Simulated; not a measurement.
# ZrF6Cs2, PBE: a self-consistent calculation at fixed positions

Program: an electronic-structure code (development build), plane waves with its own PAW datasets. The cell is strained, with displaced atoms. It was generated, and needn't be a real material.

## Input

Lengths are in Å, energies in eV and positions fractional. Keys for the starting density, mixing and convergence are left out.

```yaml
crystal:
  lattice:
    - [3.236149, 5.657568, 0.094827]
    - [-3.30884, 5.699536, 0.060692]
    - [0.02668, 0.070178, 5.112728]
  atoms:
    - { symbol: Zr, position: [0.995953, 0.005685, 0.998122] }
    - { symbol: F, position: [0.158541, 0.677462, 0.192787] }
    - { symbol: F, position: [0.161398, 0.161812, 0.201332] }
    - { symbol: F, position: [0.673749, 0.162475, 0.204979] }
    - { symbol: F, position: [0.834183, 0.32096, 0.80172] }
    - { symbol: F, position: [0.318747, 0.835249, 0.799638] }
    - { symbol: F, position: [0.840852, 0.838124, 0.803627] }
    - { symbol: Cs, position: [0.342218, 0.328176, 0.695784] }
    - { symbol: Cs, position: [0.67126, 0.662355, 0.306417] }
kpoints:
  mp_grid: { grid: [3, 3, 4], shift: [0.0, 0.0, 0.5] }
magnetization:
  spin_polarized: false
scf:
  occupations: { method: fermi_dirac }
  lower_state_search: "off"
hamiltonian:
  pseudopotentials: { kind: paw }
  xc: pbe
basis:
  ecutwfc: 420
```

## Result

- Free energy: -20389.2920 eV per cell, -2265.4769 eV per atom (its zero depends on the PAW datasets)
- Energy extrapolated to zero smearing: -20389.2920 eV per cell
- Valence electrons: 72
- k-points at the start of the run: 18
- Spin: not polarised

Electrons near each atom are the smooth valence density's integral over a sphere (radii in Å: Zr 1.40, F 0.96, Cs 1.40). The spheres may overlap, only waves up to 11 Å⁻¹ are summed, and the values aren't ionic charges.

| Atom | Electrons |
|---|---|
| Zr 1 | 10.11 |
| F 2 | 6.69 |
| F 3 | 6.68 |
| F 4 | 6.70 |
| F 5 | 6.70 |
| F 6 | 6.70 |
| F 7 | 6.69 |
| Cs 8 | 6.69 |
| Cs 9 | 6.69 |

Long-wave Fourier components of the smooth valence density, as its integral over the cell times exp(-iG·r), in electrons:

| h k l | d, Å | Re | Im |
|---|---|---|---|
| 0 1 0 | 5.702 | 10.9 | -0.47 |
| 1 1 0 | 5.677 | 11.4 | 0.47 |
| 1 0 0 | 5.638 | 10.9 | 0.45 |
| 0 0 1 | 5.111 | 17.1 | 0.06 |
| 1 1 1 | 3.851 | 13.0 | 1.13 |
| 1 0 1 | 3.831 | 9.45 | -0.22 |
| 0 1 1 | 3.814 | 8.47 | 0.41 |
| 0 1 -1 | 3.797 | 13.1 | 0.03 |
| 1 1 -1 | 3.747 | 9.04 | -0.55 |
| 1 0 -1 | 3.744 | 13.3 | 0.01 |
| 1 2 0 | 3.295 | 1.99 | -0.03 |
| 1 -1 0 | 3.272 | 1.86 | -0.60 |
| 2 1 0 | 3.258 | 1.87 | -0.17 |
| 0 2 0 | 2.851 | -13.8 | -0.70 |

This state isn't known to be the ground state.
